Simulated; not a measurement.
# CoCl2, a composed functional: a self-consistent calculation at fixed positions

Program: an electronic-structure code (development build), plane waves with its own PAW datasets. The cell is a known structure type with other elements put in, then strained and with its atoms displaced. It was generated, and needn't be a real material.

## Input

Lengths are in Å, energies in eV and positions fractional. Keys for the starting density, mixing and convergence are left out.

```yaml
crystal:
  lattice:
    - [1.779243, 3.113521, -0.007771]
    - [-1.771341, 3.108959, -0.023922]
    - [0.026728, -0.030279, 6.090748]
  atoms:
    - { symbol: Co, position: [0.038428, 0.004714, 0.99206] }
    - { symbol: Cl, position: [0.366595, 0.327673, 0.246744] }
    - { symbol: Cl, position: [0.662213, 0.670515, 0.765537] }
kpoints:
  mp_grid: { grid: [4, 4, 2], shift: [0, 0, 0] }
magnetization:
  spin_polarized: false
scf:
  occupations: { method: fermi_dirac, width: 0.0119 }
hamiltonian:
  pseudopotentials: { kind: paw }
  xc: { preset: r2scan0, exx: 0.222 }
basis:
  ecutwfc: 500
```

## Result

The hybrid ran on the mesh above. Its free energy and density were then corrected to a 6×6×3 mesh, by adding the change that an r2SCAN run showed between the two meshes.

- Free energy: -7296.8101 eV per cell, -2432.2700 eV per atom (its zero depends on the PAW datasets)
- Valence electrons: 31
- k-points at the start of the run: 20
- Spin: not polarised

Electrons near each atom are the smooth valence density's integral over a sphere (radii in Å: Co 1.39, Cl 1.28). The spheres may overlap, only waves up to 11 Å⁻¹ are summed, and the values aren't ionic charges.

| Atom | Electrons |
|---|---|
| Co 1 | 16.03 |
| Cl 2 | 6.17 |
| Cl 3 | 6.22 |

Long-wave Fourier components of the smooth valence density, as its integral over the cell times exp(-iG·r), in electrons:

| h k l | d, Å | Re | Im |
|---|---|---|---|
| 0 0 1 | 6.090 | 16.1 | 0.71 |
| 1 1 0 | 3.111 | 9.15 | -3.15 |
| 1 0 0 | 3.087 | 7.95 | -2.65 |
| 0 1 0 | 3.080 | 9.20 | -0.38 |
| 0 0 2 | 3.045 | 5.49 | 1.82 |
| 1 1 -1 | 2.782 | 5.62 | -3.56 |
| 0 1 -1 | 2.763 | 17.0 | -0.73 |
| 1 1 1 | 2.759 | 16.9 | -3.27 |
| 1 0 1 | 2.757 | 6.63 | -1.64 |
| 1 0 -1 | 2.751 | 16.1 | -3.70 |
| 0 1 1 | 2.735 | 6.43 | 0.43 |
| 1 1 -2 | 2.187 | 10.7 | -3.79 |
| 0 1 -2 | 2.179 | 12.3 | -1.17 |
| 1 0 2 | 2.171 | 11.8 | -1.74 |

This state isn't known to be the ground state.
